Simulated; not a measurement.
# V2Zr2B2, PBE: a self-consistent calculation at fixed positions

Program: an electronic-structure code (development build), plane waves with its own PAW datasets. The cell is a known structure type with other elements put in, at an estimated volume. It was generated, and needn't be a real material.

## Input

Lengths are in Å, energies in eV and positions fractional. Keys for the starting density, mixing and convergence are left out.

```yaml
crystal:
  lattice:
    - [3.469854, 0.0, 0.0]
    - [0.0, 3.469854, 0.0]
    - [0.0, 0.0, 6.772554]
  atoms:
    - { symbol: V, position: [0.0, 0.0, 0.0] }
    - { symbol: V, position: [0.5, 0.5, 0.0] }
    - { symbol: Zr, position: [0.5, 0.0, 0.64] }
    - { symbol: Zr, position: [0.0, 0.5, 0.36] }
    - { symbol: B, position: [0.5, 0.0, 0.255] }
    - { symbol: B, position: [0.0, 0.5, 0.745] }
kpoints:
  mp_grid: { grid: [5, 5, 3], shift: [0.0, 0.0, 0.0] }
magnetization:
  spin_polarized: false
scf:
  occupations: { method: fermi_dirac }
  lower_state_search: "off"
hamiltonian:
  pseudopotentials: { kind: paw }
  xc: pbe
basis:
  ecutwfc: 420
```

## Result

- Free energy: -14507.0924 eV per cell, -2417.8487 eV per atom (its zero depends on the PAW datasets)
- Energy extrapolated to zero smearing: -14507.0110 eV per cell
- Valence electrons: 56
- k-points at the start of the run: 12
- Spin: not polarised

Electrons near each atom are the smooth valence density's integral over a sphere (radii in Å: V 1.40, Zr 1.40, B 1.15). The spheres may overlap, only waves up to 11 Å⁻¹ are summed, and the values aren't ionic charges.

| Atom | Electrons |
|---|---|
| V 1 | 12.60 |
| V 2 | 12.60 |
| Zr 3 | 10.18 |
| Zr 4 | 10.18 |
| B 5 | 2.81 |
| B 6 | 2.81 |

Long-wave Fourier components of the smooth valence density, as its integral over the cell times exp(-iG·r), in electrons:

| h k l | d, Å | Re | Im |
|---|---|---|---|
| 0 0 1 | 6.773 | 10.3 | 0.00 |
| 0 0 2 | 3.386 | 12.3 | 0.00 |
| 0 1 1 | 3.088 | 0.00 | 6.50 |
| 0 1 -1 | 3.088 | 0.00 | -6.50 |
| 1 0 1 | 3.088 | 0.00 | -6.50 |
| 1 0 -1 | 3.088 | 0.00 | 6.50 |
| 1 1 0 | 2.454 | 3.15 | 0.00 |
| 1 -1 0 | 2.454 | 3.15 | 0.00 |
| 0 1 2 | 2.424 | 0.00 | -8.49 |
| 0 1 -2 | 2.424 | 0.00 | 8.49 |
| 1 0 2 | 2.424 | 0.00 | 8.49 |
| 1 0 -2 | 2.424 | 0.00 | -8.49 |
| 1 1 1 | 2.307 | 18.5 | 0.00 |
| 1 1 -1 | 2.307 | 18.5 | 0.00 |

This state isn't known to be the ground state.
